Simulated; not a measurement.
# Ru2F4, LDA: a self-consistent calculation at fixed positions

Program: an electronic-structure code (development build), plane waves with its own PAW datasets. The cell is a known structure type with other elements put in, at an estimated volume. It was generated, and needn't be a real material.

## Input

Lengths are in Å, energies in eV and positions fractional. Keys for the starting density, mixing and convergence are left out.

```yaml
crystal:
  lattice:
    - [4.77930171, 0.0, 0.0]
    - [0.0, 4.77930171, 0.0]
    - [0.0, 0.0, 3.16893654]
  atoms:
    - { symbol: Ru, position: [0.0, 0.0, 0.0] }
    - { symbol: Ru, position: [0.5, 0.5, 0.5] }
    - { symbol: F, position: [0.302, 0.302, 0.0] }
    - { symbol: F, position: [0.198, 0.802, 0.5] }
    - { symbol: F, position: [0.698, 0.698, 0.0] }
    - { symbol: F, position: [0.802, 0.198, 0.5] }
kpoints:
  mp_grid: { grid: [4, 4, 6], shift: [0.0, 0.0, 0.0] }
magnetization:
  spin_polarized: false
scf:
  occupations: { method: tetrahedron }
  lower_state_search: "off"
hamiltonian:
  pseudopotentials: { kind: paw }
  xc: lda
basis:
  ecutwfc: 420
```

## Result

- Free energy: -14685.6546 eV per cell, -2447.6091 eV per atom (its zero depends on the PAW datasets)
- Valence electrons: 60
- k-points at the start of the run: 24
- Spin: not polarised

Electrons near each atom are the smooth valence density's integral over a sphere (radii in Å: Ru 1.40, F 0.96). The spheres may overlap, only waves up to 11 Å⁻¹ are summed, and the values aren't ionic charges.

| Atom | Electrons |
|---|---|
| Ru 1 | 15.28 |
| Ru 2 | 15.28 |
| F 3 | 6.72 |
| F 4 | 6.72 |
| F 5 | 6.72 |
| F 6 | 6.72 |

Long-wave Fourier components of the smooth valence density, as its integral over the cell times exp(-iG·r), in electrons:

| h k l | d, Å | Re | Im |
|---|---|---|---|
| 1 1 0 | 3.380 | 23.4 | 0.00 |
| 1 -1 0 | 3.380 | 23.4 | 0.00 |
| 0 1 1 | 2.641 | 10.7 | 0.00 |
| 0 1 -1 | 2.641 | 10.7 | 0.00 |
| 1 0 1 | 2.641 | 10.7 | 0.00 |
| 1 0 -1 | 2.641 | 10.7 | 0.00 |
| 0 2 0 | 2.390 | 0.49 | 0.00 |
| 2 0 0 | 2.390 | 0.49 | 0.00 |
| 1 1 1 | 2.312 | -16.1 | 0.00 |
| 1 1 -1 | 2.312 | -16.1 | 0.00 |
| 1 -1 1 | 2.312 | 16.1 | 0.00 |
| 1 -1 -1 | 2.312 | 16.1 | 0.00 |
| 1 2 0 | 2.137 | 9.65 | 0.00 |
| 1 -2 0 | 2.137 | -9.65 | 0.00 |

This state isn't known to be the ground state.
